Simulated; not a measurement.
# Fe2P4, r2SCAN: a self-consistent calculation at fixed positions

Program: an electronic-structure code (development build), plane waves with its own PAW datasets. The cell is a known structure type with other elements put in, then strained and with its atoms displaced. It was generated, and needn't be a real material.

## Input

Lengths are in Å, energies in eV and positions fractional. Keys for the starting density, mixing and convergence are left out.

```yaml
crystal:
  lattice:
    - [5.021683, 0.000241, 2.0e-05]
    - [0.000278, 5.799445, 0.001671]
    - [1.1e-05, 0.000793, 2.752308]
  atoms:
    - { symbol: Fe, position: [0.001526, 0.993256, 0.995825] }
    - { symbol: Fe, position: [0.504747, 0.491823, 0.504674] }
    - { symbol: P, position: [0.183548, 0.360287, 0.003237] }
    - { symbol: P, position: [0.80897, 0.643148, 0.993582] }
    - { symbol: P, position: [0.688944, 0.143703, 0.498812] }
    - { symbol: P, position: [0.313609, 0.858711, 0.502173] }
kpoints:
  mp_grid: { grid: [4, 3, 6], shift: [0.0, 0.0, 0.5] }
magnetization:
  spin_polarized: false
scf:
  occupations: { method: gaussian, width: 0.0138 }
  lower_state_search: "off"
hamiltonian:
  pseudopotentials: { kind: paw }
  xc: r2scan
basis:
  ecutwfc: 500
```

## Result

- Free energy: -12010.4908 eV per cell, -2001.7485 eV per atom (its zero depends on the PAW datasets)
- Energy extrapolated to zero smearing: -12010.4908 eV per cell
- Valence electrons: 52
- k-points at the start of the run: 36
- Spin: not polarised

Electrons near each atom are the smooth valence density's integral over a sphere (radii in Å: Fe 1.40, P 1.39). The spheres may overlap, only waves up to 11 Å⁻¹ are summed, and the values aren't ionic charges.

| Atom | Electrons |
|---|---|
| Fe 1 | 16.67 |
| Fe 2 | 16.68 |
| P 3 | 4.75 |
| P 4 | 4.82 |
| P 5 | 4.79 |
| P 6 | 4.78 |

Long-wave Fourier components of the smooth valence density, as its integral over the cell times exp(-iG·r), in electrons:

| h k l | d, Å | Re | Im |
|---|---|---|---|
| 0 1 0 | 5.799 | -0.03 | -0.12 |
| 1 0 0 | 5.022 | 0.02 | 0.36 |
| 1 1 0 | 3.796 | 23.3 | 0.60 |
| 1 -1 0 | 3.796 | 23.2 | -1.65 |
| 0 2 0 | 2.900 | 21.1 | 2.14 |
| 0 0 1 | 2.752 | 0.00 | 0.66 |
| 1 2 0 | 2.511 | 3.69 | -0.01 |
| 1 -2 0 | 2.511 | -3.63 | 0.28 |
| 2 0 0 | 2.511 | 17.3 | -0.86 |
| 0 1 1 | 2.487 | 17.6 | 0.94 |
| 0 1 -1 | 2.486 | 17.7 | 1.02 |
| 1 0 1 | 2.414 | 21.4 | -0.42 |
| 1 0 -1 | 2.414 | 21.5 | -0.36 |
| 2 1 0 | 2.304 | -1.65 | 0.34 |

This state isn't known to be the ground state.
